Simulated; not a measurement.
# Nb2O6Li2, r2SCAN: a self-consistent calculation at fixed positions

Program: an electronic-structure code (development build), plane waves with its own PAW datasets. The cell matches entry 2300666 of the Crystallography Open Database, at 1.025 times its volume per atom.

## Input

Lengths are in Å, energies in eV and positions fractional. Keys for the starting density, mixing and convergence are left out.

```yaml
crystal:
  lattice:
    - [2.59709029, 1.49942854, 4.66138205]
    - [-2.59709029, 1.49942854, 4.66138205]
    - [0.0, -2.99885707, 4.66138205]
  atoms:
    - { symbol: Nb, position: [4.0e-05, 4.0e-05, 4.0e-05] }
    - { symbol: Nb, position: [0.50004, 0.50004, 0.50004] }
    - { symbol: O, position: [0.1119, 0.35882, 0.72098] }
    - { symbol: O, position: [0.72098, 0.1119, 0.35882] }
    - { symbol: O, position: [0.35882, 0.72098, 0.1119] }
    - { symbol: O, position: [0.22098, 0.85882, 0.6119] }
    - { symbol: O, position: [0.85882, 0.6119, 0.22098] }
    - { symbol: O, position: [0.6119, 0.22098, 0.85882] }
    - { symbol: Li, position: [0.2804, 0.2804, 0.2804] }
    - { symbol: Li, position: [0.7804, 0.7804, 0.7804] }
kpoints:
  mp_grid: { grid: [4, 4, 4], shift: [0.0, 0.0, 0.0] }
magnetization:
  spin_polarized: false
scf:
  occupations: { method: fermi_dirac }
  lower_state_search: "off"
hamiltonian:
  pseudopotentials: { kind: paw }
  xc: r2scan
basis:
  ecutwfc: 500
```

## Result

- Free energy: -12961.3502 eV per cell, -1296.1350 eV per atom (its zero depends on the PAW datasets)
- Energy extrapolated to zero smearing: -12961.3502 eV per cell
- Valence electrons: 68
- k-points at the start of the run: 13
- Spin: not polarised

Electrons near each atom are the smooth valence density's integral over a sphere (radii in Å: Nb 1.40, O 0.95, Li 1.40). The spheres may overlap, only waves up to 11 Å⁻¹ are summed, and the values aren't ionic charges.

| Atom | Electrons |
|---|---|
| Nb 1 | 11.96 |
| Nb 2 | 11.96 |
| O 3 | 5.79 |
| O 4 | 5.79 |
| O 5 | 5.79 |
| O 6 | 5.79 |
| O 7 | 5.79 |
| O 8 | 5.79 |
| Li 9 | 3.13 |
| Li 10 | 3.13 |

Long-wave Fourier components of the smooth valence density, as its integral over the cell times exp(-iG·r), in electrons:

| h k l | d, Å | Re | Im |
|---|---|---|---|
| 0 1 1 | 3.783 | 16.3 | 3.57 |
| 1 0 1 | 3.783 | 16.3 | 3.57 |
| 1 1 0 | 3.783 | 16.3 | 3.57 |
| 1 1 2 | 2.760 | 10.9 | -3.52 |
| 1 2 1 | 2.760 | 10.9 | -3.52 |
| 2 1 1 | 2.760 | 10.9 | -3.52 |
| 0 1 -1 | 2.597 | 3.11 | 0.00 |
| 1 0 -1 | 2.597 | 3.11 | 0.00 |
| 1 -1 0 | 2.597 | 3.11 | 0.00 |
| 2 2 2 | 2.331 | -8.06 | -11.9 |
| 0 1 2 | 2.269 | 16.0 | 6.18 |
| 0 2 1 | 2.269 | -16.0 | -6.18 |
| 1 0 2 | 2.269 | -16.0 | -6.18 |
| 2 0 1 | 2.269 | 16.0 | 6.18 |

This state isn't known to be the ground state.
